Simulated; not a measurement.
# PbSMn2Sn2Ir2, a composed functional: a self-consistent calculation at fixed positions

Program: an electronic-structure code (development build), plane waves with its own PAW datasets. The cell is a stack of two films. It was generated, and needn't be a real material.

## Input

Lengths are in Å, energies in eV and positions fractional. Keys for the starting density, mixing and convergence are left out.

```yaml
crystal:
  lattice:
    - [4.243422, -0.027631, -0.014294]
    - [0.039076, -6.013003, 0.04229]
    - [-0.024053, -0.050321, 7.008351]
  atoms:
    - { symbol: Pb, position: [0.150333, 0.143137, 0.12435] }
    - { symbol: S, position: [0.153564, 0.692032, 0.165391] }
    - { symbol: Mn, position: [0.342047, 0.283835, 0.414326] }
    - { symbol: Mn, position: [0.783563, 0.740989, 0.775583] }
    - { symbol: Sn, position: [0.800292, 0.506057, 0.438997] }
    - { symbol: Sn, position: [0.360047, 0.066569, 0.742035] }
    - { symbol: Ir, position: [0.398253, 0.744887, 0.518828] }
    - { symbol: Ir, position: [0.767594, 0.293256, 0.798254] }
kpoints:
  mp_grid: { grid: [4, 3, 3], shift: [0.0, 0.0, 0.0] }
magnetization:
  spin_polarized: false
scf:
  occupations: { method: cold, width: 0.0113 }
  lower_state_search: "off"
hamiltonian:
  pseudopotentials: { kind: paw }
  xc: { exchange: rpw86, correlation: pbe }
basis:
  ecutwfc: 420
```

## Result

- Free energy: -56915.1789 eV per cell, -7114.3974 eV per atom (its zero depends on the PAW datasets)
- Energy extrapolated to zero smearing: -56915.1787 eV per cell
- Valence electrons: 112
- k-points at the start of the run: 19
- Spin: not polarised

Electrons near each atom are the smooth valence density's integral over a sphere (radii in Å: Pb 1.40, S 1.32, Mn 1.40, Sn 1.40, Ir 1.40). The spheres may overlap, only waves up to 11 Å⁻¹ are summed, and the values aren't ionic charges.

| Atom | Electrons |
|---|---|
| Pb 1 | 12.12 |
| S 2 | 5.19 |
| Mn 3 | 14.69 |
| Mn 4 | 14.28 |
| Sn 5 | 12.73 |
| Sn 6 | 12.84 |
| Ir 7 | 16.12 |
| Ir 8 | 16.02 |

Long-wave Fourier components of the smooth valence density, as its integral over the cell times exp(-iG·r), in electrons:

| h k l | d, Å | Re | Im |
|---|---|---|---|
| 0 0 1 | 7.008 | -21.2 | 17.7 |
| 0 1 0 | 6.012 | -3.61 | -8.18 |
| 0 1 1 | 4.596 | 8.95 | -0.64 |
| 0 1 -1 | 4.531 | 20.4 | -16.0 |
| 1 0 0 | 4.243 | -8.56 | -2.53 |
| 1 0 -1 | 3.641 | 41.0 | 12.7 |
| 1 0 1 | 3.619 | -5.48 | -0.75 |
| 0 0 2 | 3.504 | -7.75 | 11.2 |
| 1 1 0 | 3.488 | -13.3 | -21.5 |
| 1 -1 0 | 3.446 | 4.34 | -18.0 |
| 1 1 1 | 3.126 | 8.15 | 1.22 |
| 1 1 -1 | 3.119 | -0.66 | 6.84 |
| 1 -1 -1 | 3.109 | -3.40 | 11.2 |
| 1 -1 1 | 3.075 | 7.56 | -8.67 |

This state isn't known to be the ground state.
